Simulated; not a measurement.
# O6Rb2Pb2, PBE: a self-consistent calculation at fixed positions

Program: an electronic-structure code (development build), plane waves with its own PAW datasets. The cell is a known structure type with other elements put in, then strained and with its atoms displaced. It was generated, and needn't be a real material.

## Input

Lengths are in Å, energies in eV and positions fractional. Keys for the starting density, mixing and convergence are left out.

```yaml
crystal:
  lattice:
    - [3.196436, 5.440109, 0.00204]
    - [-3.200334, 5.44236, 0.017683]
    - [-3.212224, 1.824467, 5.301673]
  atoms:
    - { symbol: O, position: [0.657563, 0.076807, 0.758746] }
    - { symbol: O, position: [0.248517, 0.932292, 0.720174] }
    - { symbol: O, position: [0.784723, 0.523899, 0.756416] }
    - { symbol: O, position: [0.78967, 0.104557, 0.256205] }
    - { symbol: O, position: [0.364139, 0.878279, 0.252036] }
    - { symbol: O, position: [0.12772, 0.508073, 0.238983] }
    - { symbol: Rb, position: [0.984803, 0.016721, 0.002108] }
    - { symbol: Rb, position: [0.491569, 0.019696, 0.493525] }
    - { symbol: Pb, position: [0.249151, 0.539301, 0.695661] }
    - { symbol: Pb, position: [0.7335, 0.497954, 0.25822] }
kpoints:
  mp_grid: { grid: [4, 4, 4], shift: [0.0, 0.0, 0.0] }
magnetization:
  spin_polarized: false
scf:
  occupations: { method: tetrahedron }
  lower_state_search: "off"
hamiltonian:
  pseudopotentials: { kind: paw }
  xc: pbe
basis:
  ecutwfc: 420
```

## Result

- Free energy: -33734.7292 eV per cell, -3373.4729 eV per atom (its zero depends on the PAW datasets)
- Valence electrons: 82
- k-points at the start of the run: 36
- Spin: not polarised

Electrons near each atom are the smooth valence density's integral over a sphere (radii in Å: O 0.95, Rb 1.40, Pb 1.40). The spheres may overlap, only waves up to 11 Å⁻¹ are summed, and the values aren't ionic charges.

| Atom | Electrons |
|---|---|
| O 1 | 5.40 |
| O 2 | 5.39 |
| O 3 | 5.37 |
| O 4 | 5.43 |
| O 5 | 5.40 |
| O 6 | 5.38 |
| Rb 7 | 7.72 |
| Rb 8 | 7.74 |
| Pb 9 | 11.67 |
| Pb 10 | 11.70 |

Long-wave Fourier components of the smooth valence density, as its integral over the cell times exp(-iG·r), in electrons:

| h k l | d, Å | Re | Im |
|---|---|---|---|
| 0 0 1 | 5.290 | -4.61 | -1.00 |
| 0 1 1 | 5.220 | 0.15 | 0.90 |
| 1 0 0 | 5.204 | -1.26 | 1.92 |
| 1 1 0 | 5.141 | 4.59 | -2.45 |
| 1 0 -1 | 4.533 | 0.00 | 6.76 |
| 0 1 0 | 4.517 | -0.57 | 2.18 |
| 1 1 1 | 4.495 | -2.36 | -1.95 |
| 0 1 2 | 3.231 | 19.2 | 0.51 |
| 1 0 1 | 3.217 | 18.2 | 2.00 |
| 1 1 -1 | 3.200 | 16.9 | -1.47 |
| 1 -1 -1 | 3.198 | 10.9 | -0.96 |
| 1 2 1 | 3.156 | 11.7 | -4.40 |
| 2 1 0 | 3.155 | 14.9 | 4.44 |
| 1 0 -2 | 2.754 | 8.73 | -1.72 |

This state isn't known to be the ground state.
